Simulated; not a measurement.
# Ta2O5, PBE: a self-consistent calculation at fixed positions

Program: an electronic-structure code (development build), plane waves with its own PAW datasets. The cell is strained, with displaced atoms. It was generated, and needn't be a real material.

## Input

Lengths are in Å, energies in eV and positions fractional. Keys for the starting density, mixing and convergence are left out.

```yaml
crystal:
  lattice:
    - [2.56009665, 2.29104814, 0.03000038]
    - [2.57183428, -2.30409988, 0.02938569]
    - [1.73238889, -0.00529399, -5.4704326]
  atoms:
    - { symbol: Ta, position: [0.18598953, 0.24825246, 0.72650935] }
    - { symbol: Ta, position: [0.80002538, 0.7965647, 0.25546074] }
    - { symbol: O, position: [0.3708527, 0.01959779, 0.05572776] }
    - { symbol: O, position: [0.96704671, 0.63902228, 0.94038588] }
    - { symbol: O, position: [0.75392096, 0.4000763, 0.66440375] }
    - { symbol: O, position: [0.60515208, 0.21288694, 0.32750877] }
    - { symbol: O, position: [0.20982129, 0.76988759, 0.51161522] }
kpoints:
  mp_grid: { grid: [5, 5, 4], shift: [0.5, 0.5, 0.0] }
magnetization:
  spin_polarized: false
scf:
  occupations: { method: cold, width: 0.037 }
  lower_state_search: "off"
hamiltonian:
  pseudopotentials: { kind: paw }
  xc: pbe
basis:
  ecutwfc: 420
```

## Result

- Free energy: -22700.4509 eV per cell, -3242.9216 eV per atom (its zero depends on the PAW datasets)
- Energy extrapolated to zero smearing: -22700.4509 eV per cell
- Valence electrons: 56
- k-points at the start of the run: 51
- Spin: not polarised

Electrons near each atom are the smooth valence density's integral over a sphere (radii in Å: Ta 1.40, O 0.95). The spheres may overlap, only waves up to 11 Å⁻¹ are summed, and the values aren't ionic charges.

| Atom | Electrons |
|---|---|
| Ta 1 | 12.80 |
| Ta 2 | 12.60 |
| O 3 | 5.81 |
| O 4 | 5.87 |
| O 5 | 6.20 |
| O 6 | 6.14 |
| O 7 | 5.90 |

Long-wave Fourier components of the smooth valence density, as its integral over the cell times exp(-iG·r), in electrons:

| h k l | d, Å | Re | Im |
|---|---|---|---|
| 0 0 1 | 5.490 | -2.31 | 0.29 |
| 0 1 0 | 3.363 | 1.67 | 0.10 |
| 1 0 0 | 3.347 | 3.98 | 0.81 |
| 0 1 1 | 3.163 | 12.1 | -6.26 |
| 1 0 1 | 3.148 | 11.2 | 5.89 |
| 0 0 2 | 2.745 | -5.17 | -2.00 |
| 0 1 -1 | 2.643 | -5.73 | 9.84 |
| 1 0 -1 | 2.635 | -6.85 | -6.79 |
| 1 1 1 | 2.533 | -1.65 | -0.18 |
| 1 1 0 | 2.455 | -7.03 | 1.63 |
| 0 1 2 | 2.371 | -1.38 | 8.18 |
| 1 0 2 | 2.365 | -3.05 | -7.65 |
| 1 -1 0 | 2.298 | -3.67 | -11.0 |
| 1 1 2 | 2.170 | -3.85 | -1.14 |

This state isn't known to be the ground state.
